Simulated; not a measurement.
# Zn4I8, PBE: a self-consistent calculation at fixed positions

Program: an electronic-structure code (development build), plane waves with its own PAW datasets. The cell is strained, with displaced atoms. It was generated, and needn't be a real material.

## Input

Lengths are in Å, energies in eV and positions fractional. Keys for the starting density, mixing and convergence are left out.

```yaml
crystal:
  lattice:
    - [4.313742, -0.023967, -6.596265]
    - [-4.265933, 7.340552, 0.058045]
    - [4.173221, -0.001957, 6.504948]
  atoms:
    - { symbol: Zn, position: [0.003893, 0.998686, 0.990409] }
    - { symbol: Zn, position: [0.998058, 0.493922, 0.003878] }
    - { symbol: Zn, position: [0.496109, 0.996721, 0.501142] }
    - { symbol: Zn, position: [0.501442, 0.496504, 0.49492] }
    - { symbol: I, position: [0.036847, 0.328449, 0.283564] }
    - { symbol: I, position: [0.038201, 0.845491, 0.286148] }
    - { symbol: I, position: [0.544736, 0.330383, 0.777866] }
    - { symbol: I, position: [0.545451, 0.835614, 0.793321] }
    - { symbol: I, position: [0.468267, 0.17545, 0.218373] }
    - { symbol: I, position: [0.445976, 0.661725, 0.208769] }
    - { symbol: I, position: [0.970741, 0.176461, 0.720543] }
    - { symbol: I, position: [0.956271, 0.671371, 0.703446] }
kpoints:
  mp_grid: { grid: [3, 3, 3], shift: [0.0, 0.5, 0.5] }
magnetization:
  spin_polarized: false
scf:
  occupations: { method: fermi_dirac }
  lower_state_search: "off"
hamiltonian:
  pseudopotentials: { kind: paw }
  xc: pbe
basis:
  ecutwfc: 420
```

## Result

- Free energy: -73384.7204 eV per cell, -6115.3934 eV per atom (its zero depends on the PAW datasets)
- Energy extrapolated to zero smearing: -73384.7204 eV per cell
- Valence electrons: 184
- k-points at the start of the run: 14
- Spin: not polarised

Electrons near each atom are the smooth valence density's integral over a sphere (radii in Å: Zn 1.40, I 1.40). The spheres may overlap, only waves up to 11 Å⁻¹ are summed, and the values aren't ionic charges.

| Atom | Electrons |
|---|---|
| Zn 1 | 10.90 |
| Zn 2 | 10.88 |
| Zn 3 | 10.87 |
| Zn 4 | 10.90 |
| I 5 | 15.06 |
| I 6 | 15.06 |
| I 7 | 15.06 |
| I 8 | 15.05 |
| I 9 | 15.06 |
| I 10 | 15.05 |
| I 11 | 15.06 |
| I 12 | 15.05 |

Long-wave Fourier components of the smooth valence density, as the integral over the cell of the density times exp(-iG·r), in electrons:

| h k l | d, Å | Re | Im |
|---|---|---|---|
| 0 1 0 | 7.327 | 0.27 | -2.33 |
| 1 0 -1 | 6.549 | 46.6 | -0.66 |
| 1 -1 0 | 6.475 | 1.05 | -0.13 |
| 1 0 0 | 6.439 | 0.73 | -0.08 |
| 0 1 -1 | 6.363 | 1.14 | -0.92 |
| 0 0 1 | 6.347 | -0.17 | -0.04 |
| 1 -1 -1 | 4.891 | -1.21 | 3.38 |
| 1 1 -1 | 4.875 | -1.04 | 1.77 |
| 1 -1 1 | 4.243 | 0.12 | 4.14 |
| 1 -2 0 | 4.054 | 1.37 | -2.43 |
| 1 1 0 | 4.028 | 1.55 | -0.62 |
| 0 2 -1 | 4.022 | 0.50 | 2.41 |
| 0 1 1 | 4.010 | -0.10 | 1.01 |
| 2 -1 -1 | 3.789 | -0.02 | -1.34 |

This state isn't known to be the ground state.
